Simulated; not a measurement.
# BaMoP2F8, a composed functional: a self-consistent calculation at fixed positions

Program: an electronic-structure code (development build), plane waves with its own PAW datasets. The cell is a known structure type with other elements put in, at an estimated volume. It was generated, and needn't be a real material.

## Input

Lengths are in Å, energies in eV and positions fractional. Keys for the starting density, mixing and convergence are left out.

```yaml
crystal:
  lattice:
    - [4.303444, 2.765032, 0.0]
    - [4.303444, -2.765032, 0.0]
    - [0.682429, 0.0, -8.164374]
  atoms:
    - { symbol: Ba, position: [0.0, 0.0, 0.0] }
    - { symbol: Mo, position: [0.0, 0.0, 0.5] }
    - { symbol: P, position: [0.6294, 0.6294, 0.7101] }
    - { symbol: P, position: [0.3706, 0.3706, 0.2899] }
    - { symbol: F, position: [0.2852, 0.7632, 0.6877] }
    - { symbol: F, position: [0.2368, 0.7148, 0.3123] }
    - { symbol: F, position: [0.7148, 0.2368, 0.3123] }
    - { symbol: F, position: [0.7632, 0.2852, 0.6877] }
    - { symbol: F, position: [0.7652, 0.7652, 0.5608] }
    - { symbol: F, position: [0.2348, 0.2348, 0.4392] }
    - { symbol: F, position: [0.6862, 0.6862, 0.8878] }
    - { symbol: F, position: [0.3138, 0.3138, 0.1122] }
kpoints:
  mp_grid: { grid: [4, 4, 3], shift: [0.5, 0.5, 0.5] }
magnetization:
  spin_polarized: false
scf:
  occupations: { method: fermi_dirac }
  lower_state_search: "off"
hamiltonian:
  pseudopotentials: { kind: paw }
  xc:
    exchange: { pbe: { weight: 1.0, kappa: 0.565, mu: 0.1424 } }
    correlation: pbe
basis:
  ecutwfc: 420
```

## Result

- Free energy: -18637.5324 eV per cell, -1553.1277 eV per atom (its zero depends on the PAW datasets)
- Energy extrapolated to zero smearing: -18637.3600 eV per cell
- Valence electrons: 90
- k-points at the start of the run: 16
- Spin: not polarised

Electrons near each atom are the smooth valence density's integral over a sphere (radii in Å: Ba 1.40, Mo 1.40, P 1.39, F 0.96). The spheres may overlap, only waves up to 11 Å⁻¹ are summed, and the values aren't ionic charges.

| Atom | Electrons |
|---|---|
| Ba 1 | 7.35 |
| Mo 2 | 13.05 |
| P 3 | 8.77 |
| P 4 | 8.77 |
| F 5 | 6.83 |
| F 6 | 6.83 |
| F 7 | 6.83 |
| F 8 | 6.83 |
| F 9 | 6.84 |
| F 10 | 6.84 |
| F 11 | 6.82 |
| F 12 | 6.82 |

Long-wave Fourier components of the smooth valence density, as its integral over the cell times exp(-iG·r), in electrons:

| h k l | d, Å | Re | Im |
|---|---|---|---|
| 0 0 1 | 8.164 | -19.1 | 0.00 |
| 0 1 0 | 4.648 | 7.20 | 0.00 |
| 1 0 0 | 4.648 | 7.20 | 0.00 |
| 1 1 0 | 4.288 | 18.3 | 0.00 |
| 0 1 1 | 4.120 | -23.6 | 0.00 |
| 1 0 1 | 4.120 | -23.6 | 0.00 |
| 0 0 2 | 4.082 | 4.20 | 0.00 |
| 0 1 -1 | 3.963 | 7.34 | 0.00 |
| 1 0 -1 | 3.963 | 7.34 | 0.00 |
| 1 1 1 | 3.934 | 7.24 | 0.00 |
| 1 1 -1 | 3.673 | -24.0 | 0.00 |
| 0 1 2 | 3.138 | 14.0 | 0.00 |
| 1 0 2 | 3.138 | 14.0 | 0.00 |
| 1 1 2 | 3.088 | -8.84 | 0.00 |

This state isn't known to be the ground state.
